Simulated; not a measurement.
# Cl10Be2V, PBE: a self-consistent calculation at fixed positions

Program: an electronic-structure code (development build), plane waves with its own PAW datasets. The cell is a crystal's, with a point defect. It was generated, and needn't be a real material.

## Input

Lengths are in Å, energies in eV and positions fractional. Keys for the starting density, mixing and convergence are left out.

```yaml
crystal:
  lattice:
    - [3.934895, 5.554008, -0.006412]
    - [3.927967, -5.549143, 0.003308]
    - [2.193345, 0.008258, -7.90777]
  atoms:
    - { symbol: Cl, position: [0.295223, 0.727094, 0.746876], spin: 0.0 }
    - { symbol: Cl, position: [0.713247, 0.290753, 0.25044], spin: 0.0 }
    - { symbol: Cl, position: [0.385793, 0.26353, 0.668022], spin: 0.0 }
    - { symbol: Cl, position: [0.744579, 0.603656, 0.848972], spin: 0.0 }
    - { symbol: Cl, position: [0.622058, 0.752191, 0.324714], spin: 0.0 }
    - { symbol: Cl, position: [0.249428, 0.372157, 0.159043], spin: 0.0 }
    - { symbol: Cl, position: [0.145414, 0.868089, 0.438789], spin: 0.0 }
    - { symbol: Cl, position: [0.146719, 0.895946, 0.05676], spin: 0.0 }
    - { symbol: Cl, position: [0.86259, 0.125467, 0.566735], spin: 0.0 }
    - { symbol: Cl, position: [0.880617, 0.127767, 0.939353], spin: 0.0 }
    - { symbol: Be, position: [0.071518, 0.923244, 0.750063], spin: 0.0 }
    - { symbol: Be, position: [0.928758, 0.071817, 0.262705], spin: 0.0 }
    - { symbol: V, position: [0.093312, 0.482023, 0.570932], spin: 2.0 }
kpoints:
  mp_grid: { grid: [3, 3, 3], shift: [0.5, 0.0, 0.5] }
magnetization:
  spin_polarized: true
scf:
  occupations: { method: gaussian, width: 0.0675 }
hamiltonian:
  pseudopotentials: { kind: paw }
  xc: pbe
total_charge: 1
basis:
  ecutwfc: 420
```

## Result

- Free energy: -13897.0421 eV per cell, -1069.0032 eV per atom (its zero depends on the PAW datasets)
- Energy extrapolated to zero smearing: -13897.0260 eV per cell
- Valence electrons: 86
- k-points at the start of the run: 14
- Spin: collinear
- Total spin moment of the cell: about -2.0 μB

Electrons near each atom are the smooth valence density's integral over a sphere (radii in Å: Cl 1.28, Be 1.31, V 1.40). The spheres may overlap, only waves up to 11 Å⁻¹ are summed, and the values aren't ionic charges. The spin moments are the program's own, from other spheres that don't overlap.

| Atom | Electrons | Spin moment, μB |
|---|---|---|
| Cl 1 | 6.06 | -0.19 |
| Cl 2 | 5.90 | -0.55 |
| Cl 3 | 5.99 | -0.26 |
| Cl 4 | 5.95 | -0.36 |
| Cl 5 | 5.97 | -0.35 |
| Cl 6 | 5.96 | -0.36 |
| Cl 7 | 6.07 | -0.18 |
| Cl 8 | 5.92 | -0.59 |
| Cl 9 | 6.11 | -0.13 |
| Cl 10 | 5.94 | -0.54 |
| Be 11 | 1.17 | 0.01 |
| Be 12 | 1.20 | 0.02 |
| V 13 | 11.38 | 1.91 |

Long-wave Fourier components of the smooth valence density, as its integral over the cell times exp(-iG·r), in electrons:

| h k l | d, Å | Re | Im |
|---|---|---|---|
| 0 0 1 | 7.907 | -9.49 | 5.10 |
| 1 0 0 | 6.260 | 14.9 | -6.77 |
| 0 1 0 | 6.256 | -3.46 | -2.19 |
| 1 -1 0 | 5.552 | -2.71 | 6.41 |
| 1 0 1 | 5.544 | 1.75 | 9.24 |
| 0 1 1 | 5.534 | 3.72 | -4.54 |
| 1 -1 1 | 4.547 | 7.88 | -9.89 |
| 1 -1 -1 | 4.540 | 9.57 | -2.60 |
| 0 1 -1 | 4.452 | 6.91 | 4.75 |
| 1 0 -1 | 4.450 | -8.58 | 1.34 |
| 0 0 2 | 3.953 | 0.06 | -7.62 |
| 1 1 1 | 3.840 | 4.19 | -8.00 |
| 1 1 0 | 3.788 | 7.59 | 1.96 |
| 1 0 2 | 3.739 | 0.87 | -9.43 |

This state isn't known to be the ground state.
